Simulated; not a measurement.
# Ge2Lu2Au2, a composed functional: a self-consistent calculation at fixed positions

Program: an electronic-structure code (development build), plane waves with its own PAW datasets. The cell is strained, with displaced atoms. It was generated, and needn't be a real material.

## Input

Lengths are in Å, energies in eV and positions fractional. Keys for the starting density, mixing and convergence are left out.

```yaml
crystal:
  lattice:
    - [4.304951, -0.004154, 0.073051]
    - [-2.156073, 3.757151, -0.054552]
    - [0.118715, -0.033826, 7.020503]
  atoms:
    - { symbol: Ge, position: [0.267872, 0.639669, 0.29954] }
    - { symbol: Ge, position: [0.609456, 0.309689, 0.793163] }
    - { symbol: Lu, position: [0.952403, 0.952813, 0.964984] }
    - { symbol: Lu, position: [0.954441, 0.003881, 0.45104] }
    - { symbol: Au, position: [0.255689, 0.62448, 0.704131] }
    - { symbol: Au, position: [0.687446, 0.353596, 0.177277] }
kpoints:
  mp_grid: { grid: [5, 5, 3], shift: [0.5, 0.5, 0.5] }
magnetization:
  spin_polarized: false
scf:
  occupations: { method: methfessel_paxton, width: 0.1081 }
  lower_state_search: "off"
hamiltonian:
  pseudopotentials: { kind: paw }
  xc: { exchange: { rpbe: 0.49, b88: 0.51 }, correlation: lyp }
basis:
  ecutwfc: 420
```

## Result

- Free energy: -64423.6681 eV per cell, -10737.2780 eV per atom (its zero depends on the PAW datasets)
- Energy extrapolated to zero smearing: -64423.6686 eV per cell
- Valence electrons: 116
- k-points at the start of the run: 38
- Spin: not polarised

Electrons near each atom are the smooth valence density's integral over a sphere (radii in Å: Ge 1.40, Lu 1.40, Au 1.40). The spheres may overlap, only waves up to 11 Å⁻¹ are summed, and the values aren't ionic charges.

| Atom | Electrons |
|---|---|
| Ge 1 | 13.40 |
| Ge 2 | 13.36 |
| Lu 3 | 23.06 |
| Lu 4 | 23.02 |
| Au 5 | 18.12 |
| Au 6 | 18.18 |

Long-wave Fourier components of the smooth valence density, as the integral over the cell of the density times exp(-iG·r), in electrons:

| h k l | d, Å | Re | Im |
|---|---|---|---|
| 0 0 1 | 7.017 | 2.75 | -0.73 |
| 0 1 0 | 3.755 | 8.50 | 2.17 |
| 1 -1 0 | 3.736 | 10.3 | 1.64 |
| 1 0 0 | 3.731 | 21.4 | 6.11 |
| 0 0 2 | 3.509 | -4.69 | 12.8 |
| 1 -1 1 | 3.346 | 1.54 | -17.9 |
| 1 0 1 | 3.328 | 3.72 | 10.0 |
| 0 1 -1 | 3.324 | 2.07 | -5.60 |
| 0 1 1 | 3.298 | -2.38 | -7.21 |
| 1 0 -1 | 3.261 | -10.4 | 18.0 |
| 1 -1 -1 | 3.252 | 2.77 | -17.4 |
| 1 -1 2 | 2.602 | 37.6 | 23.2 |
| 1 0 2 | 2.588 | 34.8 | 27.0 |
| 0 1 -2 | 2.576 | 47.1 | -14.8 |

This state isn't known to be the ground state.
